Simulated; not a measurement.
# Co2B2HoNi2N2Li2, PBE: a self-consistent calculation at fixed positions

Program: an electronic-structure code (development build), plane waves with its own PAW datasets. The cell is a stack of two films. It was generated, and needn't be a real material.

## Input

Lengths are in Å, energies in eV and positions fractional. Keys for the starting density, mixing and convergence are left out.

```yaml
crystal:
  lattice:
    - [3.606778, 0.043845, 0.021763]
    - [0.957049, 4.426627, 0.001007]
    - [0.0616, -0.010236, 10.0817]
  atoms:
    - { symbol: Co, position: [0.6955, 0.235622, 0.280033] }
    - { symbol: Co, position: [0.110685, 0.413989, 0.098838] }
    - { symbol: B, position: [0.017358, 0.518895, 0.33847] }
    - { symbol: B, position: [0.631453, 0.184073, 0.061385] }
    - { symbol: Ho, position: [0.332833, 0.852761, 0.176786] }
    - { symbol: Ni, position: [0.135009, 0.556138, 0.504015] }
    - { symbol: Ni, position: [0.074728, 0.04124, 0.7898] }
    - { symbol: "N", position: [0.61402, 0.537836, 0.499299] }
    - { symbol: "N", position: [0.589371, 0.032981, 0.798518] }
    - { symbol: Li, position: [0.612867, 0.043623, 0.585741] }
    - { symbol: Li, position: [0.603893, 0.525119, 0.872208] }
kpoints:
  mp_grid: { grid: [5, 4, 2], shift: [0.5, 0.5, 0.0] }
magnetization:
  spin_polarized: false
scf:
  occupations: { method: fermi_dirac }
  lower_state_search: "off"
hamiltonian:
  pseudopotentials: { kind: paw }
  xc: pbe
basis:
  ecutwfc: 420
```

## Result

- Free energy: -34733.2947 eV per cell, -3157.5722 eV per atom (its zero depends on the PAW datasets)
- Energy extrapolated to zero smearing: -34732.8703 eV per cell
- Valence electrons: 113
- k-points at the start of the run: 20
- Spin: not polarised

Electrons near each atom are the smooth valence density's integral over a sphere (radii in Å: Co 1.39, B 1.15, Ho 1.40, Ni 1.38, N 1.02, Li 1.40). The spheres may overlap, only waves up to 11 Å⁻¹ are summed, and the values aren't ionic charges.

| Atom | Electrons |
|---|---|
| Co 1 | 16.72 |
| Co 2 | 16.89 |
| B 3 | 2.91 |
| B 4 | 2.68 |
| Ho 5 | 19.28 |
| Ni 6 | 18.60 |
| Ni 7 | 18.10 |
| N 8 | 4.79 |
| N 9 | 4.78 |
| Li 10 | 2.74 |
| Li 11 | 2.63 |

Long-wave Fourier components of the smooth valence density, as its integral over the cell times exp(-iG·r), in electrons:

| h k l | d, Å | Re | Im |
|---|---|---|---|
| 0 0 1 | 10.081 | 3.35 | -21.7 |
| 0 0 2 | 5.041 | -15.4 | -12.6 |
| 0 1 0 | 4.415 | -1.92 | -9.25 |
| 0 1 -1 | 4.047 | 18.3 | -21.9 |
| 0 1 1 | 4.041 | 12.9 | 9.63 |
| 1 0 0 | 3.516 | 12.3 | -18.3 |
| 0 0 3 | 3.360 | -40.8 | -8.70 |
| 1 0 1 | 3.333 | -0.82 | 4.97 |
| 0 1 -2 | 3.325 | -47.7 | 3.21 |
| 0 1 2 | 3.317 | -31.7 | 19.2 |
| 1 0 -1 | 3.307 | 0.39 | -18.3 |
| 1 1 0 | 3.109 | 8.69 | -0.30 |
| 1 1 1 | 2.979 | 0.01 | -17.6 |
| 1 1 -1 | 2.963 | -4.53 | -17.4 |

This state isn't known to be the ground state.
